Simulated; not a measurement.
# Hg4Br4Cu4Cl4, r2SCAN: a self-consistent calculation at fixed positions

Program: an electronic-structure code (development build), plane waves with its own PAW datasets. The cell is a known structure type with other elements put in, at an estimated volume. It was generated, and needn't be a real material.

## Input

Lengths are in Å, energies in eV and positions fractional. Keys for the starting density, mixing and convergence are left out.

```yaml
crystal:
  lattice:
    - [7.144027, 0.0, 0.0]
    - [0.0, 13.122792, 0.0]
    - [0.0, 0.0, 4.374847]
  atoms:
    - { symbol: Hg, position: [0.10824, 0.2606, 0.0] }
    - { symbol: Hg, position: [0.89176, 0.7394, 0.0] }
    - { symbol: Hg, position: [0.60824, 0.2394, 0.0] }
    - { symbol: Hg, position: [0.39176, 0.7606, 0.0] }
    - { symbol: Br, position: [0.3394, 0.1118, 0.0] }
    - { symbol: Br, position: [0.6606, 0.8882, 0.0] }
    - { symbol: Br, position: [0.8394, 0.3882, 0.0] }
    - { symbol: Br, position: [0.1606, 0.6118, 0.0] }
    - { symbol: Cu, position: [0.2445, 0.0461, 0.5] }
    - { symbol: Cu, position: [0.7555, 0.9539, 0.5] }
    - { symbol: Cu, position: [0.7445, 0.4539, 0.5] }
    - { symbol: Cu, position: [0.2555, 0.5461, 0.5] }
    - { symbol: Cl, position: [0.3545, 0.3767, 0.5] }
    - { symbol: Cl, position: [0.6455, 0.6233, 0.5] }
    - { symbol: Cl, position: [0.8545, 0.1233, 0.5] }
    - { symbol: Cl, position: [0.1455, 0.8767, 0.5] }
kpoints:
  mp_grid: { grid: [3, 2, 4], shift: [0.5, 0.5, 0.0] }
magnetization:
  spin_polarized: false
scf:
  occupations: { method: fermi_dirac }
  lower_state_search: "off"
hamiltonian:
  pseudopotentials: { kind: paw }
  xc: r2scan
basis:
  ecutwfc: 500
```

## Result

- Free energy: -97342.8152 eV per cell, -6083.9259 eV per atom (its zero depends on the PAW datasets)
- Energy extrapolated to zero smearing: -97342.6468 eV per cell
- Valence electrons: 212
- k-points at the start of the run: 6
- Spin: not polarised

Electrons near each atom are the smooth valence density's integral over a sphere (radii in Å: Hg 1.40, Br 1.40, Cu 1.40, Cl 1.28). The spheres may overlap, only waves up to 11 Å⁻¹ are summed, and the values aren't ionic charges.

| Atom | Electrons |
|---|---|
| Hg 1 | 18.59 |
| Hg 2 | 18.59 |
| Hg 3 | 18.59 |
| Hg 4 | 18.59 |
| Br 5 | 6.26 |
| Br 6 | 6.26 |
| Br 7 | 6.26 |
| Br 8 | 6.26 |
| Cu 9 | 18.32 |
| Cu 10 | 18.32 |
| Cu 11 | 18.32 |
| Cu 12 | 18.32 |
| Cl 13 | 6.19 |
| Cl 14 | 6.19 |
| Cl 15 | 6.19 |
| Cl 16 | 6.19 |

Long-wave Fourier components of the smooth valence density, as its integral over the cell times exp(-iG·r), in electrons:

| h k l | d, Å | Re | Im |
|---|---|---|---|
| 0 2 0 | 6.561 | -6.99 | 0.00 |
| 1 1 0 | 6.274 | 0.08 | 0.00 |
| 1 -1 0 | 6.274 | 0.08 | 0.00 |
| 1 2 0 | 4.832 | -30.5 | 0.00 |
| 1 -2 0 | 4.832 | 30.5 | 0.00 |
| 0 0 1 | 4.375 | -5.23 | 0.00 |
| 1 3 0 | 3.731 | 6.97 | 0.00 |
| 1 -3 0 | 3.731 | 6.97 | 0.00 |
| 0 2 1 | 3.640 | -107 | 0.00 |
| 0 2 -1 | 3.640 | -107 | 0.00 |
| 1 1 1 | 3.589 | -18.6 | 0.00 |
| 1 1 -1 | 3.589 | -18.6 | 0.00 |
| 1 -1 1 | 3.589 | -18.6 | 0.00 |
| 1 -1 -1 | 3.589 | -18.6 | 0.00 |

This state isn't known to be the ground state.
